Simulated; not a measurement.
# SnLuAs, r2SCAN: a self-consistent calculation at fixed positions

Program: an electronic-structure code (development build), plane waves with its own PAW datasets. The cell is a known structure type with other elements put in, at an estimated volume, with no exact symmetry. It was generated, and needn't be a real material.

## Input

Lengths are in Å, energies in eV and positions fractional. Keys for the starting density, mixing and convergence are left out.

```yaml
crystal:
  lattice:
    - [0.00296872, 3.30869519, 3.29989019]
    - [3.31950137, 0.01215032, 3.2907096]
    - [3.36453096, 3.34454519, -0.03288027]
  atoms:
    - { symbol: Sn, position: [0.020499, 0.020696, 0.894439] }
    - { symbol: Lu, position: [0.504545, 0.529631, 0.501622] }
    - { symbol: As, position: [0.189979, 0.253342, 0.292063] }
kpoints:
  mp_grid: { grid: [5, 5, 5], shift: [0.5, 0.5, 0.5] }
magnetization:
  spin_polarized: false
scf:
  occupations: { method: fermi_dirac, width: 0.0318 }
  lower_state_search: "off"
hamiltonian:
  pseudopotentials: { kind: paw }
  xc: r2scan
basis:
  ecutwfc: 500
```

## Result

- Free energy: -25646.9894 eV per cell, -8548.9965 eV per atom (its zero depends on the PAW datasets)
- Energy extrapolated to zero smearing: -25646.9881 eV per cell
- Valence electrons: 54
- k-points at the start of the run: 63
- Spin: not polarised

Electrons near each atom are the smooth valence density's integral over a sphere (radii in Å: Sn 1.40, Lu 1.40, As 1.40). The spheres may overlap, only waves up to 11 Å⁻¹ are summed, and the values aren't ionic charges.

| Atom | Electrons |
|---|---|
| Sn 1 | 12.49 |
| Lu 2 | 22.93 |
| As 3 | 14.46 |

Long-wave Fourier components of the smooth valence density, as its integral over the cell times exp(-iG·r), in electrons:

| h k l | d, Å | Re | Im |
|---|---|---|---|
| 0 0 1 | 3.882 | -14.7 | -4.98 |
| 1 1 1 | 3.831 | -10.9 | 19.8 |
| 1 0 0 | 3.827 | -5.36 | -11.5 |
| 0 1 0 | 3.813 | -9.54 | -9.26 |
| 0 1 1 | 3.340 | 15.1 | 4.05 |
| 1 0 1 | 3.320 | 15.0 | 2.59 |
| 1 1 0 | 3.312 | 16.2 | -9.94 |
| 1 1 2 | 2.372 | 25.8 | 0.73 |
| 1 0 -1 | 2.366 | 25.8 | 0.28 |
| 0 1 -1 | 2.353 | 27.0 | -5.04 |
| 1 -1 0 | 2.338 | 28.1 | 5.49 |
| 1 2 1 | 2.337 | 27.7 | -3.49 |
| 2 1 1 | 2.337 | 27.5 | 1.85 |
| 0 1 2 | 2.028 | -6.77 | 13.6 |

This state isn't known to be the ground state.
